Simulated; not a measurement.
# B4Ru6Sm2, PBE: a self-consistent calculation at fixed positions

Program: an electronic-structure code (development build), plane waves with its own PAW datasets. The cell is a slab in vacuum. It was generated, and needn't be a real material.

## Input

Lengths are in Å, energies in eV and positions fractional. Keys for the starting density, mixing and convergence are left out.

```yaml
crystal:
  lattice:
    - [6.296635, 0.0, 0.0]
    - [-2.445815, 4.970259, 0.0]
    - [0.0, 0.0, 17.056934]
  atoms:
    - { symbol: B, position: [0.531795, 0.783203, 0.121779] }
    - { symbol: B, position: [0.842949, 0.908596, 0.2802] }
    - { symbol: B, position: [0.839299, 0.435196, 0.069231] }
    - { symbol: B, position: [0.084783, 0.568454, 0.223572] }
    - { symbol: Ru, position: [0.532514, 0.97754, 0.018459] }
    - { symbol: Ru, position: [0.786186, 0.128477, 0.19704] }
    - { symbol: Ru, position: [0.552759, 0.526851, 0.021072] }
    - { symbol: Ru, position: [0.787539, 0.660259, 0.178305] }
    - { symbol: Ru, position: [0.173111, 0.585267, 0.099834] }
    - { symbol: Ru, position: [0.435753, 0.716147, 0.246614] }
    - { symbol: Sm, position: [0.003434, 0.012032, 0.028275] }
    - { symbol: Sm, position: [0.336347, 0.222966, 0.182932] }
kpoints:
  mp_grid: { grid: [3, 4, 1], shift: [0.5, 0.0, 0.0] }
magnetization:
  spin_polarized: false
scf:
  occupations: { method: fermi_dirac }
  lower_state_search: "off"
hamiltonian:
  pseudopotentials: { kind: paw }
  xc: pbe
basis:
  ecutwfc: 420
```

## Result

- Free energy: -52369.7074 eV per cell, -4364.1423 eV per atom (its zero depends on the PAW datasets)
- Energy extrapolated to zero smearing: -52368.8405 eV per cell
- Valence electrons: 140
- k-points at the start of the run: 7
- Spin: not polarised

Electrons near each atom are the smooth valence density's integral over a sphere (radii in Å: B 1.15, Ru 1.40, Sm 1.40). The spheres may overlap, only waves up to 11 Å⁻¹ are summed, and the values aren't ionic charges.

| Atom | Electrons |
|---|---|
| B 1 | 3.22 |
| B 2 | 2.66 |
| B 3 | 2.84 |
| B 4 | 2.80 |
| Ru 5 | 15.09 |
| Ru 6 | 15.32 |
| Ru 7 | 15.07 |
| Ru 8 | 15.39 |
| Ru 9 | 15.49 |
| Ru 10 | 15.39 |
| Sm 11 | 13.72 |
| Sm 12 | 13.78 |

Long-wave Fourier components of the smooth valence density, as its integral over the cell times exp(-iG·r), in electrons:

| h k l | d, Å | Re | Im |
|---|---|---|---|
| 0 0 1 | 17.057 | 82.7 | -83.9 |
| 0 0 2 | 8.528 | -1.60 | -63.8 |
| 0 0 3 | 5.686 | -6.57 | -1.90 |
| 1 0 0 | 5.650 | -17.8 | 8.42 |
| 1 0 1 | 5.363 | -4.50 | 11.7 |
| 1 0 -1 | 5.363 | -14.1 | -3.58 |
| 1 -1 0 | 4.978 | 8.27 | 18.5 |
| 0 1 0 | 4.970 | 0.39 | 15.7 |
| 1 -1 1 | 4.778 | 20.2 | 3.02 |
| 1 -1 -1 | 4.778 | -7.45 | 7.67 |
| 0 1 1 | 4.772 | 11.5 | 10.3 |
| 0 1 -1 | 4.772 | -8.85 | 2.34 |
| 1 0 2 | 4.710 | -0.26 | -4.13 |
| 1 0 -2 | 4.710 | -2.50 | -0.71 |

This state isn't known to be the ground state.
